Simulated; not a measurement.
# Ge2Eu2Mn2, PBE: a self-consistent calculation at fixed positions

Program: an electronic-structure code (development build), plane waves with its own PAW datasets. The cell is a known structure type with other elements put in, at an estimated volume. It was generated, and needn't be a real material.

## Input

Lengths are in Å, energies in eV and positions fractional. Keys for the starting density, mixing and convergence are left out.

```yaml
crystal:
  lattice:
    - [4.427886, 0.0, 0.0]
    - [0.0, 4.427886, 0.0]
    - [0.0, 0.0, 7.521241]
  atoms:
    - { symbol: Ge, position: [0.0, 0.5, 0.721] }
    - { symbol: Ge, position: [0.5, 0.0, 0.279] }
    - { symbol: Eu, position: [0.0, 0.5, 0.165] }
    - { symbol: Eu, position: [0.5, 0.0, 0.835] }
    - { symbol: Mn, position: [0.0, 0.0, 0.0] }
    - { symbol: Mn, position: [0.5, 0.5, 0.0] }
kpoints:
  mp_grid: { grid: [4, 4, 3], shift: [0.0, 0.0, 0.5] }
magnetization:
  spin_polarized: false
scf:
  occupations: { method: fermi_dirac, width: 0.0871 }
  lower_state_search: "off"
hamiltonian:
  pseudopotentials: { kind: paw }
  xc: pbe
basis:
  ecutwfc: 420
```

## Result

- Free energy: -33904.8471 eV per cell, -5650.8079 eV per atom (its zero depends on the PAW datasets)
- Energy extrapolated to zero smearing: -33904.2901 eV per cell
- Valence electrons: 92
- k-points at the start of the run: 12
- Spin: not polarised

Electrons near each atom are the smooth valence density's integral over a sphere (radii in Å: Ge 1.40, Eu 1.40, Mn 1.40). The spheres may overlap, only waves up to 11 Å⁻¹ are summed, and the values aren't ionic charges.

| Atom | Electrons |
|---|---|
| Ge 1 | 12.63 |
| Ge 2 | 12.63 |
| Eu 3 | 15.15 |
| Eu 4 | 15.15 |
| Mn 5 | 14.76 |
| Mn 6 | 14.76 |

Long-wave Fourier components of the smooth valence density, as its integral over the cell times exp(-iG·r), in electrons:

| h k l | d, Å | Re | Im |
|---|---|---|---|
| 0 0 1 | 7.521 | 39.0 | 0.00 |
| 0 1 1 | 3.816 | 0.00 | -1.53 |
| 0 1 -1 | 3.816 | 0.00 | 1.53 |
| 1 0 1 | 3.816 | 0.00 | 1.53 |
| 1 0 -1 | 3.816 | 0.00 | -1.53 |
| 0 0 2 | 3.761 | -7.55 | 0.00 |
| 1 1 0 | 3.131 | -18.1 | 0.00 |
| 1 -1 0 | 3.131 | -18.1 | 0.00 |
| 1 1 1 | 2.890 | 14.2 | 0.00 |
| 1 1 -1 | 2.890 | 14.2 | 0.00 |
| 1 -1 1 | 2.890 | 14.2 | 0.00 |
| 1 -1 -1 | 2.890 | 14.2 | 0.00 |
| 0 1 2 | 2.866 | 0.00 | 23.0 |
| 0 1 -2 | 2.866 | 0.00 | -23.0 |

This state isn't known to be the ground state.
